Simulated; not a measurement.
# RhCs2Br6, a composed functional: a self-consistent calculation at fixed positions

Program: an electronic-structure code (development build), plane waves with its own PAW datasets. The cell is a known structure type with other elements put in, then strained and with its atoms displaced. It was generated, and needn't be a real material.

## Input

Lengths are in Å, energies in eV and positions fractional. Keys for the starting density, mixing and convergence are left out.

```yaml
crystal:
  lattice:
    - [0.032582, 5.016232, 5.023181]
    - [4.964765, -0.003055, 5.058819]
    - [4.849044, 4.936149, 0.112666]
  atoms:
    - { symbol: Rh, position: [0.004608, 0.015748, 0.947436] }
    - { symbol: Cs, position: [0.230331, 0.295666, 0.205317] }
    - { symbol: Cs, position: [0.723498, 0.735284, 0.759505] }
    - { symbol: Br, position: [0.729203, 0.254161, 0.248981] }
    - { symbol: Br, position: [0.295609, 0.730292, 0.217836] }
    - { symbol: Br, position: [0.259622, 0.711431, 0.772267] }
    - { symbol: Br, position: [0.730223, 0.277905, 0.750513] }
    - { symbol: Br, position: [0.297001, 0.25447, 0.711868] }
    - { symbol: Br, position: [0.756674, 0.749324, 0.247681] }
kpoints:
  mp_grid: { grid: [2, 2, 2], shift: [0, 0, 0] }
magnetization:
  spin_polarized: false
scf:
  occupations: { method: fermi_dirac }
hamiltonian:
  pseudopotentials: { kind: paw }
  xc:
    exchange: pbe
    correlation: pbe
    exx: { coeff: 0.46, omega: 0.325 }
basis:
  ecutwfc: 420
```

## Result

The hybrid ran on the mesh above. Its free energy and density were then corrected to a 3×3×3 mesh, by adding the change that a PBE run showed between the two meshes.

- Free energy: -34492.4417 eV per cell, -3832.4935 eV per atom (its zero depends on the PAW datasets)
- Valence electrons: 77
- k-points at the start of the run: 8
- Spin: not polarised

Electrons near each atom are the smooth valence density's integral over a sphere (radii in Å: Rh 1.40, Cs 1.40, Br 1.40). The spheres may overlap, only waves up to 11 Å⁻¹ are summed, and the values aren't ionic charges.

| Atom | Electrons |
|---|---|
| Rh 1 | 16.08 |
| Cs 2 | 6.76 |
| Cs 3 | 6.76 |
| Br 4 | 6.05 |
| Br 5 | 6.06 |
| Br 6 | 6.17 |
| Br 7 | 6.19 |
| Br 8 | 6.06 |
| Br 9 | 6.09 |

Long-wave Fourier components of the smooth valence density, as its integral over the cell times exp(-iG·r), in electrons:

| h k l | d, Å | Re | Im |
|---|---|---|---|
| 0 1 0 | 5.776 | 8.97 | -1.28 |
| 1 1 1 | 5.770 | 15.5 | 3.02 |
| 1 0 0 | 5.719 | 9.78 | -0.07 |
| 0 0 1 | 5.597 | 16.7 | 4.76 |
| 1 1 0 | 4.982 | 12.7 | -0.17 |
| 1 0 1 | 4.977 | 12.2 | 0.36 |
| 0 1 1 | 4.888 | 11.7 | 4.50 |
| 2 1 1 | 3.549 | 12.1 | 7.57 |
| 1 2 1 | 3.543 | 12.2 | 0.62 |
| 1 -1 0 | 3.518 | 12.5 | 2.50 |
| 0 1 -1 | 3.494 | 10.4 | -3.33 |
| 1 1 2 | 3.458 | 10.3 | 7.83 |
| 1 0 -1 | 3.438 | 11.3 | -3.77 |
| 2 2 1 | 3.033 | 10.1 | 0.28 |

This state isn't known to be the ground state.
